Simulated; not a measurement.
# Se4Au2I2, r2SCAN: a self-consistent calculation at fixed positions

Program: an electronic-structure code (development build), plane waves with its own PAW datasets. The cell is a known structure type with other elements put in, then strained and with its atoms displaced. It was generated, and needn't be a real material.

## Input

Lengths are in Å, energies in eV and positions fractional. Keys for the starting density, mixing and convergence are left out.

```yaml
crystal:
  lattice:
    - [3.985964, 0.084289, 0.087255]
    - [0.261407, 12.32425, 0.173783]
    - [0.101991, 0.065499, 4.661]
  atoms:
    - { symbol: Se, position: [0.466991, 0.075968, 0.204307] }
    - { symbol: Se, position: [0.458544, 0.407006, 0.211502] }
    - { symbol: Se, position: [0.547671, 0.925633, 0.816993] }
    - { symbol: Se, position: [0.509364, 0.575003, 0.861012] }
    - { symbol: Au, position: [0.976765, 0.988632, 0.459263] }
    - { symbol: Au, position: [0.009245, 0.503815, 0.515096] }
    - { symbol: I, position: [0.934154, 0.256922, 0.694251] }
    - { symbol: I, position: [0.977649, 0.733231, 0.315157] }
kpoints:
  mp_grid: { grid: [5, 2, 4], shift: [0.0, 0.5, 0.0] }
magnetization:
  spin_polarized: false
scf:
  occupations: { method: fermi_dirac }
  lower_state_search: "off"
hamiltonian:
  pseudopotentials: { kind: paw }
  xc: r2scan
basis:
  ecutwfc: 500
```

## Result

- Free energy: -63294.5231 eV per cell, -7911.8154 eV per atom (its zero depends on the PAW datasets)
- Energy extrapolated to zero smearing: -63294.4546 eV per cell
- Valence electrons: 136
- k-points at the start of the run: 20
- Spin: not polarised

Electrons near each atom are the smooth valence density's integral over a sphere (radii in Å: Se 1.40, Au 1.40, I 1.40). The spheres may overlap, only waves up to 11 Å⁻¹ are summed, and the values aren't ionic charges.

| Atom | Electrons |
|---|---|
| Se 1 | 14.84 |
| Se 2 | 14.77 |
| Se 3 | 14.80 |
| Se 4 | 14.74 |
| Au 5 | 17.84 |
| Au 6 | 17.74 |
| I 7 | 15.01 |
| I 8 | 15.01 |

Long-wave Fourier components of the smooth valence density, as its integral over the cell times exp(-iG·r), in electrons:

| h k l | d, Å | Re | Im |
|---|---|---|---|
| 0 1 0 | 12.313 | -1.63 | 0.02 |
| 0 2 0 | 6.156 | 34.8 | 1.21 |
| 0 0 1 | 4.656 | -19.0 | -5.41 |
| 0 1 1 | 4.394 | 0.95 | -2.55 |
| 0 1 -1 | 4.317 | -2.56 | 3.94 |
| 0 3 0 | 4.104 | 9.43 | 4.60 |
| 1 0 0 | 3.981 | 3.03 | 6.56 |
| 1 1 0 | 3.834 | -4.02 | 8.78 |
| 0 2 1 | 3.763 | -10.2 | -4.91 |
| 1 -1 0 | 3.742 | -0.38 | 2.08 |
| 0 2 -1 | 3.667 | -4.63 | -1.15 |
| 1 2 0 | 3.408 | -21.6 | -5.83 |
| 1 -2 0 | 3.281 | -17.7 | -4.06 |
| 0 3 1 | 3.121 | -58.3 | -6.03 |

This state isn't known to be the ground state.
